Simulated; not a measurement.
# Li4Be2Cl8, r2SCAN: a self-consistent calculation at fixed positions

Program: an electronic-structure code (development build), plane waves with its own PAW datasets. The cell is a known structure type with other elements put in, at an estimated volume. It was generated, and needn't be a real material.

## Input

Lengths are in Å, energies in eV and positions fractional. Keys for the starting density, mixing and convergence are left out.

```yaml
crystal:
  lattice:
    - [-7.338463, 0.0, 0.0]
    - [3.357894, -3.714942, 5.012547]
    - [-3.357894, 3.714942, 5.012547]
  atoms:
    - { symbol: Li, position: [0.75, 0.812, 0.812] }
    - { symbol: Li, position: [0.25, 0.188, 0.188] }
    - { symbol: Li, position: [0.0, 0.5, 0.5] }
    - { symbol: Li, position: [0.5, 0.5, 0.5] }
    - { symbol: Be, position: [0.5, 0.0, 0.5] }
    - { symbol: Be, position: [0.0, 0.5, 0.0] }
    - { symbol: Cl, position: [0.9982, 0.2613, 0.7533] }
    - { symbol: Cl, position: [0.5018, 0.7533, 0.2613] }
    - { symbol: Cl, position: [0.0018, 0.7387, 0.2467] }
    - { symbol: Cl, position: [0.4982, 0.2467, 0.7387] }
    - { symbol: Cl, position: [0.0023, 0.266, 0.25] }
    - { symbol: Cl, position: [0.4977, 0.25, 0.266] }
    - { symbol: Cl, position: [0.9977, 0.734, 0.75] }
    - { symbol: Cl, position: [0.5023, 0.75, 0.734] }
kpoints:
  mp_grid: { grid: [4, 3, 3], shift: [0.5, 0.5, 0.5] }
magnetization:
  spin_polarized: false
scf:
  occupations: { method: fermi_dirac }
  lower_state_search: "off"
hamiltonian:
  pseudopotentials: { kind: paw }
  xc: r2scan
basis:
  ecutwfc: 500
```

## Result

- Free energy: -9696.6146 eV per cell, -692.6153 eV per atom (its zero depends on the PAW datasets)
- Energy extrapolated to zero smearing: -9696.6146 eV per cell
- Valence electrons: 72
- k-points at the start of the run: 12
- Spin: not polarised

Electrons near each atom are the smooth valence density's integral over a sphere (radii in Å: Li 1.40, Be 1.31, Cl 1.28). The spheres may overlap, only waves up to 11 Å⁻¹ are summed, and the values aren't ionic charges.

| Atom | Electrons |
|---|---|
| Li 1 | 3.49 |
| Li 2 | 3.49 |
| Li 3 | 2.77 |
| Li 4 | 2.77 |
| Be 5 | 1.11 |
| Be 6 | 1.11 |
| Cl 7 | 6.22 |
| Cl 8 | 6.22 |
| Cl 9 | 6.22 |
| Cl 10 | 6.22 |
| Cl 11 | 6.29 |
| Cl 12 | 6.29 |
| Cl 13 | 6.29 |
| Cl 14 | 6.29 |

Long-wave Fourier components of the smooth valence density, as the integral over the cell of the density times exp(-iG·r), in electrons:

| h k l | d, Å | Re | Im |
|---|---|---|---|
| 0 0 1 | 5.969 | -4.80 | 0.00 |
| 0 1 0 | 5.969 | -4.80 | 0.00 |
| 1 0 1 | 5.908 | -0.19 | 0.00 |
| 1 -1 0 | 5.908 | 0.19 | 0.00 |
| 0 1 1 | 5.013 | -0.14 | 0.00 |
| 0 1 -1 | 3.715 | 6.94 | 0.00 |
| 1 1 1 | 3.688 | -2.74 | 0.00 |
| 1 -1 -1 | 3.688 | 2.74 | 0.00 |
| 2 -1 1 | 3.656 | -0.90 | 0.00 |
| 1 0 2 | 3.542 | -3.04 | 0.00 |
| 1 -2 0 | 3.542 | 3.04 | 0.00 |
| 1 0 -1 | 3.245 | 6.23 | 0.00 |
| 1 1 0 | 3.245 | -6.23 | 0.00 |
| 2 0 1 | 3.216 | -6.69 | 0.00 |

This state isn't known to be the ground state.
